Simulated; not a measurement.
# BrNbO3, HSE06: a self-consistent calculation at fixed positions

Program: an electronic-structure code (development build), plane waves with its own PAW datasets. The cell is a known structure type with other elements put in, at an estimated volume. It was generated, and needn't be a real material.

## Input

Lengths are in Å, energies in eV and positions fractional. Keys for the starting density, mixing and convergence are left out.

```yaml
crystal:
  lattice:
    - [4.107611, 0.0, 0.0]
    - [0.0, 4.107611, 0.0]
    - [0.0, 0.0, 4.107611]
  atoms:
    - { symbol: Br, position: [0.0, 0.0, 0.0], spin: 0.0 }
    - { symbol: Nb, position: [0.5, 0.5, 0.5], spin: 1.0 }
    - { symbol: O, position: [0.5, 0.5, 0.0], spin: 0.0 }
    - { symbol: O, position: [0.0, 0.5, 0.5], spin: 0.0 }
    - { symbol: O, position: [0.5, 0.0, 0.5], spin: 0.0 }
kpoints:
  mp_grid: { grid: [5, 5, 5], shift: [0, 0, 0] }
magnetization:
  spin_polarized: true
scf:
  occupations: { method: cold, width: 0.0699 }
hamiltonian:
  pseudopotentials: { kind: paw }
  xc: hse06
basis:
  ecutwfc: 420
```

## Result

- Free energy: -9039.0309 eV per cell, -1807.8062 eV per atom (its zero depends on the PAW datasets)
- Energy extrapolated to zero smearing: -9039.0311 eV per cell
- Valence electrons: 38
- k-points at the start of the run: 10
- Spin: collinear
- Total spin moment of the cell: about 2.0 μB

Electrons near each atom are the smooth valence density's integral over a sphere (radii in Å: Br 1.40, Nb 1.40, O 0.95). The spheres may overlap, only waves up to 11 Å⁻¹ are summed, and the values aren't ionic charges. The spin moments are the program's own, from other spheres that don't overlap.

| Atom | Electrons | Spin moment, μB |
|---|---|---|
| Br 1 | 5.67 | 1.17 |
| Nb 2 | 11.38 | -0.04 |
| O 3 | 5.66 | 0.26 |
| O 4 | 5.66 | 0.26 |
| O 5 | 5.66 | 0.26 |

Long-wave Fourier components of the smooth valence density, as its integral over the cell times exp(-iG·r), in electrons:

| h k l | d, Å | Re | Im |
|---|---|---|---|
| 0 0 1 | 4.108 | -9.48 | 0.00 |
| 0 1 0 | 4.108 | -9.46 | 0.00 |
| 1 0 0 | 4.108 | -9.48 | 0.00 |
| 0 1 1 | 2.905 | 4.43 | 0.00 |
| 0 1 -1 | 2.905 | 4.43 | 0.00 |
| 1 0 1 | 2.905 | 4.41 | 0.00 |
| 1 0 -1 | 2.905 | 4.41 | 0.00 |
| 1 1 0 | 2.905 | 4.43 | 0.00 |
| 1 -1 0 | 2.905 | 4.43 | 0.00 |
| 1 1 1 | 2.372 | 7.72 | 0.00 |
| 1 1 -1 | 2.372 | 7.72 | 0.00 |
| 1 -1 1 | 2.372 | 7.72 | 0.00 |
| 1 -1 -1 | 2.372 | 7.72 | 0.00 |
| 0 0 2 | 2.054 | 14.1 | 0.00 |

This state isn't known to be the ground state.
